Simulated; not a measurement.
# Pd6Be2, r2SCAN: a self-consistent calculation at fixed positions

Program: an electronic-structure code (development build), plane waves with its own PAW datasets. The cell is a crystal's, with a point defect. It was generated, and needn't be a real material.

## Input

Lengths are in Å, energies in eV and positions fractional. Keys for the starting density, mixing and convergence are left out.

```yaml
crystal:
  lattice:
    - [0.0932, 0.015863, 5.492044]
    - [4.598075, -3.283708, 2.812022]
    - [4.485988, 3.257034, -2.661933]
  atoms:
    - { symbol: Pd, position: [0.502898, 0.002477, 0.489577] }
    - { symbol: Pd, position: [0.002791, 0.002226, 0.504411] }
    - { symbol: Pd, position: [0.503499, 0.477009, 0.005717] }
    - { symbol: Pd, position: [0.976575, 0.497266, 0.011085] }
    - { symbol: Pd, position: [0.477349, 0.002216, 0.985559] }
    - { symbol: Be, position: [0.511276, 0.49118, 0.487871] }
    - { symbol: Pd, position: [0.012071, 0.470668, 0.504517] }
    - { symbol: Be, position: [0.008209, 0.99217, 0.988746] }
kpoints:
  mp_grid: { grid: [4, 4, 4], shift: [0.5, 0.0, 0.5] }
magnetization:
  spin_polarized: false
scf:
  occupations: { method: fermi_dirac, width: 0.1377 }
  lower_state_search: "off"
hamiltonian:
  pseudopotentials: { kind: paw }
  xc: r2scan
basis:
  ecutwfc: 500
```

## Result

- Free energy: -42095.7949 eV per cell, -5261.9744 eV per atom (its zero depends on the PAW datasets)
- Energy extrapolated to zero smearing: -42095.5857 eV per cell
- Valence electrons: 112
- k-points at the start of the run: 32
- Spin: not polarised

Electrons near each atom are the smooth valence density's integral over a sphere (radii in Å: Pd 1.40, Be 1.31). The spheres may overlap, only waves up to 11 Å⁻¹ are summed, and the values aren't ionic charges.

| Atom | Electrons |
|---|---|
| Pd 1 | 16.99 |
| Pd 2 | 16.99 |
| Pd 3 | 16.99 |
| Pd 4 | 16.99 |
| Pd 5 | 16.97 |
| Be 6 | 1.08 |
| Pd 7 | 16.97 |
| Be 8 | 1.08 |

Long-wave Fourier components of the smooth valence density, as its integral over the cell times exp(-iG·r), in electrons:

| h k l | d, Å | Re | Im |
|---|---|---|---|
| 0 1 0 | 5.331 | 0.42 | -6.05 |
| 0 0 1 | 5.301 | -0.06 | -0.38 |
| 1 1 0 | 4.769 | -27.6 | -4.19 |
| 1 0 -1 | 4.630 | -28.1 | 1.21 |
| 0 1 1 | 4.540 | -27.6 | 2.76 |
| 1 0 0 | 4.221 | -0.05 | -0.67 |
| 1 1 -1 | 4.197 | 0.02 | -1.01 |
| 0 1 -1 | 3.278 | -23.9 | -1.18 |
| 1 2 0 | 3.128 | -0.20 | 1.13 |
| 1 1 1 | 3.126 | 0.28 | -0.67 |
| 1 -1 -1 | 3.058 | -0.17 | -8.47 |
| 1 0 -2 | 3.038 | -0.34 | 5.19 |
| 0 2 1 | 2.754 | 0.28 | -0.38 |
| 2 1 -1 | 2.745 | -20.5 | -1.51 |

This state isn't known to be the ground state.
